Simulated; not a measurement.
# GeS4SrLi2, a composed functional: a self-consistent calculation at fixed positions

Program: an electronic-structure code (development build), plane waves with its own PAW datasets. The cell is strained, with displaced atoms. It was generated, and needn't be a real material.

## Input

Lengths are in Å, energies in eV and positions fractional. Keys for the starting density, mixing and convergence are left out.

```yaml
crystal:
  lattice:
    - [-3.257418, 3.33658, 4.000015]
    - [3.251646, -3.182322, 3.864947]
    - [3.198331, 3.123235, -3.869818]
  atoms:
    - { symbol: Ge, position: [0.490463, 0.492688, 0.001812] }
    - { symbol: S, position: [0.148216, 0.543303, 0.989354] }
    - { symbol: S, position: [0.452477, 0.446793, 0.599335] }
    - { symbol: S, position: [0.536028, 0.136015, 0.992495] }
    - { symbol: S, position: [0.873789, 0.851496, 0.382919] }
    - { symbol: Sr, position: [0.988726, 0.006535, 0.999599] }
    - { symbol: Li, position: [0.733374, 0.226501, 0.502977] }
    - { symbol: Li, position: [0.256625, 0.726013, 0.482671] }
kpoints:
  mp_grid: { grid: [2, 2, 3], shift: [0, 0, 0] }
magnetization:
  spin_polarized: false
scf:
  occupations: { method: gaussian, width: 0.1941 }
hamiltonian:
  pseudopotentials: { kind: paw }
  xc:
    exchange: pbe
    correlation: pbe
    exx: { coeff: 0.294, omega: 0.265 }
basis:
  ecutwfc: 420
```

## Result

The hybrid ran on the mesh above. Its free energy and density were then corrected to a 4×4×4 mesh, by adding the change that a PBE run showed between the two meshes.

- Free energy: -11873.9451 eV per cell, -1484.2431 eV per atom (its zero depends on the PAW datasets)
- Valence electrons: 54
- k-points at the start of the run: 8
- Spin: not polarised

Electrons near each atom are the smooth valence density's integral over a sphere (radii in Å: Ge 1.40, S 1.32, Sr 1.40, Li 1.40). The spheres may overlap, only waves up to 11 Å⁻¹ are summed, and the values aren't ionic charges.

| Atom | Electrons |
|---|---|
| Ge 1 | 13.50 |
| S 2 | 5.49 |
| S 3 | 5.49 |
| S 4 | 5.46 |
| S 5 | 5.41 |
| Sr 6 | 7.96 |
| Li 7 | 2.82 |
| Li 8 | 2.91 |

Long-wave Fourier components of the smooth valence density, as its integral over the cell times exp(-iG·r), in electrons:

| h k l | d, Å | Re | Im |
|---|---|---|---|
| 1 0 0 | 5.089 | -7.95 | -0.96 |
| 1 0 -1 | 4.988 | -7.82 | 0.44 |
| 0 1 0 | 4.984 | -7.70 | -0.88 |
| 0 1 -1 | 4.894 | -8.25 | -0.23 |
| 1 -1 0 | 4.605 | 15.4 | 0.78 |
| 0 0 1 | 4.521 | 15.4 | -0.22 |
| 1 1 -1 | 3.930 | 6.54 | 1.10 |
| 1 -1 1 | 3.228 | 8.98 | 0.30 |
| 1 -1 -1 | 3.225 | 9.40 | 1.13 |
| 2 0 -1 | 3.033 | 16.5 | -6.65 |
| 1 1 0 | 3.007 | 17.4 | 11.0 |
| 0 2 -1 | 2.947 | 17.3 | -7.41 |
| 1 1 -2 | 2.927 | 17.5 | 9.62 |
| 2 -1 0 | 2.760 | -2.68 | 4.17 |

This state isn't known to be the ground state.
